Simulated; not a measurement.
# LaPt5, r2SCAN: a self-consistent calculation at fixed positions

Program: an electronic-structure code (development build), plane waves with its own PAW datasets. The cell is a known structure type with other elements put in, at an estimated volume. It was generated, and needn't be a real material.

## Input

Lengths are in Å, energies in eV and positions fractional. Keys for the starting density, mixing and convergence are left out.

```yaml
crystal:
  lattice:
    - [2.683302, 4.647611, 0.0]
    - [-2.683302, 4.647611, 0.0]
    - [0.0, 0.0, 4.400254]
  atoms:
    - { symbol: La, position: [0.0, 0.0, 0.0] }
    - { symbol: Pt, position: [0.5, 0.5, 0.5] }
    - { symbol: Pt, position: [0.5, 0.0, 0.5] }
    - { symbol: Pt, position: [0.0, 0.5, 0.5] }
    - { symbol: Pt, position: [0.3333, 0.3334, 0.0] }
    - { symbol: Pt, position: [0.6666, 0.6667, 0.0] }
kpoints:
  mp_grid: { grid: [4, 4, 4], shift: [0.0, 0.0, 0.0] }
magnetization:
  spin_polarized: false
scf:
  occupations: { method: fermi_dirac, width: 0.0573 }
  lower_state_search: "off"
hamiltonian:
  pseudopotentials: { kind: paw }
  xc: r2scan
basis:
  ecutwfc: 500
```

## Result

- Free energy: -68953.6143 eV per cell, -11492.2691 eV per atom (its zero depends on the PAW datasets)
- Energy extrapolated to zero smearing: -68953.5950 eV per cell
- Valence electrons: 101
- k-points at the start of the run: 21
- Spin: not polarised

Electrons near each atom are the smooth valence density's integral over a sphere (radii in Å: La 1.40, Pt 1.40). The spheres may overlap, only waves up to 11 Å⁻¹ are summed, and the values aren't ionic charges.

| Atom | Electrons |
|---|---|
| La 1 | 8.16 |
| Pt 2 | 17.19 |
| Pt 3 | 17.19 |
| Pt 4 | 17.19 |
| Pt 5 | 17.18 |
| Pt 6 | 17.18 |

Long-wave Fourier components of the smooth valence density, as its integral over the cell times exp(-iG·r), in electrons:

| h k l | d, Å | Re | Im |
|---|---|---|---|
| 0 1 0 | 4.648 | -22.1 | 0.00 |
| 1 0 0 | 4.648 | -22.1 | 0.00 |
| 1 1 0 | 4.648 | -22.0 | 0.00 |
| 0 0 1 | 4.400 | -7.45 | 0.00 |
| 0 1 1 | 3.195 | 4.36 | 0.00 |
| 0 1 -1 | 3.195 | 4.36 | 0.00 |
| 1 0 1 | 3.195 | 4.36 | 0.00 |
| 1 0 -1 | 3.195 | 4.36 | 0.00 |
| 1 1 1 | 3.195 | 4.37 | 0.00 |
| 1 1 -1 | 3.195 | 4.37 | 0.00 |
| 1 -1 0 | 2.683 | 12.7 | 0.01 |
| 1 2 0 | 2.683 | 12.7 | -0.01 |
| 2 1 0 | 2.683 | 12.7 | 0.01 |
| 0 2 0 | 2.324 | 18.3 | 0.01 |

This state isn't known to be the ground state.
